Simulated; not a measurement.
# Ba2ZrAu3Sn4, r2SCAN0: a self-consistent calculation at fixed positions

Program: an electronic-structure code (development build), plane waves with its own PAW datasets. The cell is a crystal's, with a point defect. It was generated, and needn't be a real material.

## Input

Lengths are in Å, energies in eV and positions fractional. Keys for the starting density, mixing and convergence are left out.

```yaml
crystal:
  lattice:
    - [4.844419, 0.062452, 0.085576]
    - [0.062452, 4.843848, 0.025434]
    - [0.20018, 0.059494, 11.753642]
  atoms:
    - { symbol: Ba, position: [0.256371, 0.31569, 0.740438] }
    - { symbol: Ba, position: [0.77565, 0.754304, 0.246703] }
    - { symbol: Zr, position: [0.235788, 0.315005, 0.14199] }
    - { symbol: Au, position: [0.725832, 0.789327, 0.870191] }
    - { symbol: Au, position: [0.820645, 0.267829, 0.509941] }
    - { symbol: Au, position: [0.219673, 0.745312, 0.503631] }
    - { symbol: Sn, position: [0.177171, 0.205611, 0.387884] }
    - { symbol: Sn, position: [0.73968, 0.708689, 0.632281] }
    - { symbol: Sn, position: [0.789343, 0.245978, 0.008842] }
    - { symbol: Sn, position: [0.205473, 0.774404, 0.021909] }
kpoints:
  mp_grid: { grid: [2, 2, 1], shift: [0, 0, 0] }
magnetization:
  spin_polarized: false
scf:
  occupations: { method: fermi_dirac }
hamiltonian:
  pseudopotentials: { kind: paw }
  xc: r2scan0
basis:
  ecutwfc: 500
```

## Result

The hybrid ran on the mesh above. Its free energy and density were then corrected to a 4×4×2 mesh, by adding the change that an r2SCAN run showed between the two meshes.

- Free energy: -79760.7583 eV per cell, -7976.0758 eV per atom (its zero depends on the PAW datasets)
- Valence electrons: 145
- k-points at the start of the run: 4
- Spin: not polarised

Electrons near each atom are the smooth valence density's integral over a sphere (radii in Å: Ba 1.40, Zr 1.40, Au 1.40, Sn 1.40). The spheres may overlap, only waves up to 11 Å⁻¹ are summed, and the values aren't ionic charges.

| Atom | Electrons |
|---|---|
| Ba 1 | 7.34 |
| Ba 2 | 7.39 |
| Zr 3 | 10.09 |
| Au 4 | 17.85 |
| Au 5 | 18.17 |
| Au 6 | 17.92 |
| Sn 7 | 12.68 |
| Sn 8 | 12.31 |
| Sn 9 | 12.35 |
| Sn 10 | 12.39 |

Long-wave Fourier components of the smooth valence density, as its integral over the cell times exp(-iG·r), in electrons:

| h k l | d, Å | Re | Im |
|---|---|---|---|
| 0 0 1 | 11.748 | -9.96 | 4.74 |
| 0 0 2 | 5.874 | 39.9 | -1.45 |
| 0 1 0 | 4.843 | -2.05 | 7.62 |
| 1 0 0 | 4.841 | 18.8 | 6.56 |
| 1 0 1 | 4.531 | -29.5 | -0.16 |
| 0 1 1 | 4.492 | -14.3 | 4.70 |
| 0 1 -1 | 4.462 | 22.6 | 7.65 |
| 1 0 -1 | 4.423 | 13.4 | 14.1 |
| 0 0 3 | 3.916 | -13.2 | 1.16 |
| 1 0 2 | 3.801 | 9.91 | -2.28 |
| 0 1 2 | 3.754 | 1.05 | 8.95 |
| 0 1 -2 | 3.719 | 3.90 | -13.7 |
| 1 0 -2 | 3.674 | 16.9 | -2.55 |
| 1 1 0 | 3.468 | -0.93 | -7.97 |

This state isn't known to be the ground state.
